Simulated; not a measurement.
# KCl, r2SCAN: a self-consistent calculation at fixed positions

Program: an electronic-structure code (development build), plane waves with its own PAW datasets. The cell matches entry 1011127 of the Crystallography Open Database, at 1.065 times its volume per atom.

## Input

Lengths are in Å, energies in eV and positions fractional. Keys for the starting density, mixing and convergence are left out.

```yaml
crystal:
  lattice:
    - [0.0, 3.204659, 3.204659]
    - [3.204659, 0.0, 3.204659]
    - [3.204659, 3.204659, 0.0]
  atoms:
    - { symbol: K, position: [0.0, 0.0, 0.0] }
    - { symbol: Cl, position: [0.5, 0.5, 0.5] }
kpoints:
  mp_grid: { grid: [5, 5, 5], shift: [0.0, 0.0, 0.0] }
magnetization:
  spin_polarized: false
scf:
  occupations: { method: gaussian, width: 0.0847 }
  lower_state_search: "off"
hamiltonian:
  pseudopotentials: { kind: paw }
  xc: r2scan
basis:
  ecutwfc: 500
```

## Result

- Free energy: -2630.4625 eV per cell, -1315.2312 eV per atom (its zero depends on the PAW datasets)
- Energy extrapolated to zero smearing: -2630.4625 eV per cell
- Valence electrons: 16
- k-points at the start of the run: 10
- Spin: not polarised

Electrons near each atom are the smooth valence density's integral over a sphere (radii in Å: K 1.40, Cl 1.28). The spheres may overlap, only waves up to 11 Å⁻¹ are summed, and the values aren't ionic charges.

| Atom | Electrons |
|---|---|
| K 1 | 7.82 |
| Cl 2 | 6.23 |

Long-wave Fourier components of the smooth valence density, as its integral over the cell times exp(-iG·r), in electrons:

| h k l | d, Å | Re | Im |
|---|---|---|---|
| 0 0 1 | 3.700 | 1.35 | 0.00 |
| 0 1 0 | 3.700 | 1.35 | 0.00 |
| 1 0 0 | 3.700 | 1.35 | 0.00 |
| 1 1 1 | 3.700 | 1.35 | 0.00 |
| 0 1 1 | 3.205 | 9.26 | 0.00 |
| 1 0 1 | 3.205 | 9.26 | 0.00 |
| 1 1 0 | 3.205 | 9.26 | 0.00 |
| 0 1 -1 | 2.266 | 5.63 | 0.00 |
| 1 0 -1 | 2.266 | 5.63 | 0.00 |
| 1 1 2 | 2.266 | 5.63 | 0.00 |
| 1 2 1 | 2.266 | 5.63 | 0.00 |
| 1 -1 0 | 2.266 | 5.63 | 0.00 |
| 2 1 1 | 2.266 | 5.63 | 0.00 |
| 0 1 2 | 1.933 | 1.59 | 0.00 |

This state isn't known to be the ground state.
